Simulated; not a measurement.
# Ge8Ce4, PBE: a self-consistent calculation at fixed positions

Program: an electronic-structure code (development build), plane waves with its own PAW datasets. The cell is strained, with displaced atoms. It was generated, and needn't be a real material.

## Input

Lengths are in Å, energies in eV and positions fractional. Keys for the starting density, mixing and convergence are left out.

```yaml
crystal:
  lattice:
    - [0.010109, 8.487133, 0.059486]
    - [4.131986, 0.005055, -0.019331]
    - [2.101079, 2.074213, -7.052608]
  atoms:
    - { symbol: Ge, position: [0.208201, 0.470087, 0.175742] }
    - { symbol: Ge, position: [0.691382, 0.406934, 0.165313] }
    - { symbol: Ge, position: [0.087606, 0.644431, 0.679483] }
    - { symbol: Ge, position: [0.570218, 0.710521, 0.669378] }
    - { symbol: Ge, position: [0.151184, 0.838475, 0.351748] }
    - { symbol: Ge, position: [0.645564, 0.844823, 0.365368] }
    - { symbol: Ge, position: [0.299628, 0.660841, 0.813638] }
    - { symbol: Ge, position: [0.815257, 0.668024, 0.796859] }
    - { symbol: Ce, position: [0.008078, 0.018997, 0.986462] }
    - { symbol: Ce, position: [0.481746, 0.014187, 0.987842] }
    - { symbol: Ce, position: [0.369823, 0.244466, 0.551441] }
    - { symbol: Ce, position: [0.871312, 0.194151, 0.533195] }
kpoints:
  mp_grid: { grid: [3, 5, 3], shift: [0.0, 0.5, 0.5] }
magnetization:
  spin_polarized: false
scf:
  occupations: { method: fermi_dirac }
  lower_state_search: "off"
hamiltonian:
  pseudopotentials: { kind: paw }
  xc: pbe
basis:
  ecutwfc: 420
```

## Result

- Free energy: -60665.0240 eV per cell, -5055.4187 eV per atom (its zero depends on the PAW datasets)
- Energy extrapolated to zero smearing: -60664.6862 eV per cell
- Valence electrons: 160
- k-points at the start of the run: 23
- Spin: not polarised

Electrons near each atom are the smooth valence density's integral over a sphere (radii in Å: Ge 1.40, Ce 1.40). The spheres may overlap, only waves up to 11 Å⁻¹ are summed, and the values aren't ionic charges.

| Atom | Electrons |
|---|---|
| Ge 1 | 13.22 |
| Ge 2 | 13.05 |
| Ge 3 | 13.54 |
| Ge 4 | 13.64 |
| Ge 5 | 13.30 |
| Ge 6 | 13.35 |
| Ge 7 | 13.63 |
| Ge 8 | 13.48 |
| Ce 9 | 9.38 |
| Ce 10 | 9.40 |
| Ce 11 | 9.53 |
| Ce 12 | 9.54 |

Long-wave Fourier components of the smooth valence density, as the integral over the cell of the density times exp(-iG·r), in electrons:

| h k l | d, Å | Re | Im |
|---|---|---|---|
| 1 0 0 | 8.159 | -1.05 | -4.23 |
| 0 0 1 | 7.057 | -6.30 | 11.4 |
| 1 0 1 | 6.258 | 1.21 | -1.60 |
| 1 0 -1 | 4.731 | 0.02 | -3.72 |
| 2 0 0 | 4.080 | -16.2 | -23.7 |
| 2 0 1 | 4.048 | -30.8 | 25.0 |
| 0 1 1 | 3.975 | -30.5 | -16.3 |
| 0 1 0 | 3.955 | -13.1 | 34.6 |
| 1 1 1 | 3.688 | 5.23 | -8.01 |
| 1 -1 0 | 3.673 | -5.78 | 5.04 |
| 1 0 2 | 3.623 | -1.17 | 5.07 |
| 0 0 2 | 3.529 | -22.8 | -4.90 |
| 1 -1 -1 | 3.470 | 0.27 | -6.01 |
| 1 1 0 | 3.456 | 1.38 | 5.40 |

This state isn't known to be the ground state. Spin polarisation was switched off, and a magnetic state may lie much lower.
